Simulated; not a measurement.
# I6Cs2Te, a composed functional: a self-consistent calculation at fixed positions

Program: an electronic-structure code (development build), plane waves with its own PAW datasets. The cell matches entry 1534979 of the Crystallography Open Database, at 1.037 times its volume per atom.

## Input

Lengths are in Å, energies in eV and positions fractional. Keys for the starting density, mixing and convergence are left out.

```yaml
crystal:
  lattice:
    - [0.0, 5.920736, 5.920736]
    - [5.920736, 0.0, 5.920736]
    - [5.920736, 5.920736, 0.0]
  atoms:
    - { symbol: I, position: [0.75, 0.25, 0.25] }
    - { symbol: I, position: [0.25, 0.75, 0.25] }
    - { symbol: I, position: [0.25, 0.75, 0.75] }
    - { symbol: I, position: [0.75, 0.25, 0.75] }
    - { symbol: I, position: [0.25, 0.25, 0.75] }
    - { symbol: I, position: [0.75, 0.75, 0.25] }
    - { symbol: Cs, position: [0.25, 0.25, 0.25] }
    - { symbol: Cs, position: [0.75, 0.75, 0.75] }
    - { symbol: Te, position: [0.0, 0.0, 0.0] }
kpoints:
  mp_grid: { grid: [2, 2, 2], shift: [0, 0, 0] }
magnetization:
  spin_polarized: false
scf:
  occupations: { method: fermi_dirac }
hamiltonian:
  pseudopotentials: { kind: paw }
  xc:
    exchange: pbe
    correlation: pbe
    exx: { coeff: 0.177, omega: 0.191 }
basis:
  ecutwfc: 420
```

## Result

The hybrid ran on the mesh above. Its free energy and density were then corrected to a 3×3×3 mesh, by adding the change that a PBE run showed between the two meshes.

- Free energy: -63436.4151 eV per cell, -7048.4906 eV per atom (its zero depends on the PAW datasets)
- Valence electrons: 136
- k-points at the start of the run: 3
- Spin: not polarised

Electrons near each atom are the smooth valence density's integral over a sphere (radii in Å: I 1.40, Cs 1.40, Te 1.40). The spheres may overlap, only waves up to 11 Å⁻¹ are summed, and the values aren't ionic charges.

| Atom | Electrons |
|---|---|
| I 1 | 15.06 |
| I 2 | 15.06 |
| I 3 | 15.06 |
| I 4 | 15.06 |
| I 5 | 15.06 |
| I 6 | 15.06 |
| Cs 7 | 6.66 |
| Cs 8 | 6.66 |
| Te 9 | 13.78 |

Long-wave Fourier components of the smooth valence density, as its integral over the cell times exp(-iG·r), in electrons:

| h k l | d, Å | Re | Im |
|---|---|---|---|
| 0 1 0 | 6.837 | 14.0 | 0.00 |
| 1 0 0 | 6.837 | 14.0 | 0.00 |
| 0 0 1 | 6.837 | 14.0 | 0.00 |
| 1 1 1 | 6.837 | 14.0 | 0.00 |
| 0 1 1 | 5.921 | 29.7 | 0.00 |
| 1 0 1 | 5.921 | 29.7 | 0.00 |
| 1 1 0 | 5.921 | 29.7 | 0.00 |
| 0 1 -1 | 4.187 | -4.33 | 0.00 |
| 1 0 -1 | 4.187 | -4.33 | 0.00 |
| 1 1 2 | 4.187 | -4.33 | 0.00 |
| 1 2 1 | 4.187 | -4.33 | 0.00 |
| 1 -1 0 | 4.187 | -4.33 | 0.00 |
| 2 1 1 | 4.187 | -4.33 | 0.00 |
| 0 1 2 | 3.570 | 10.5 | 0.00 |

This state isn't known to be the ground state.
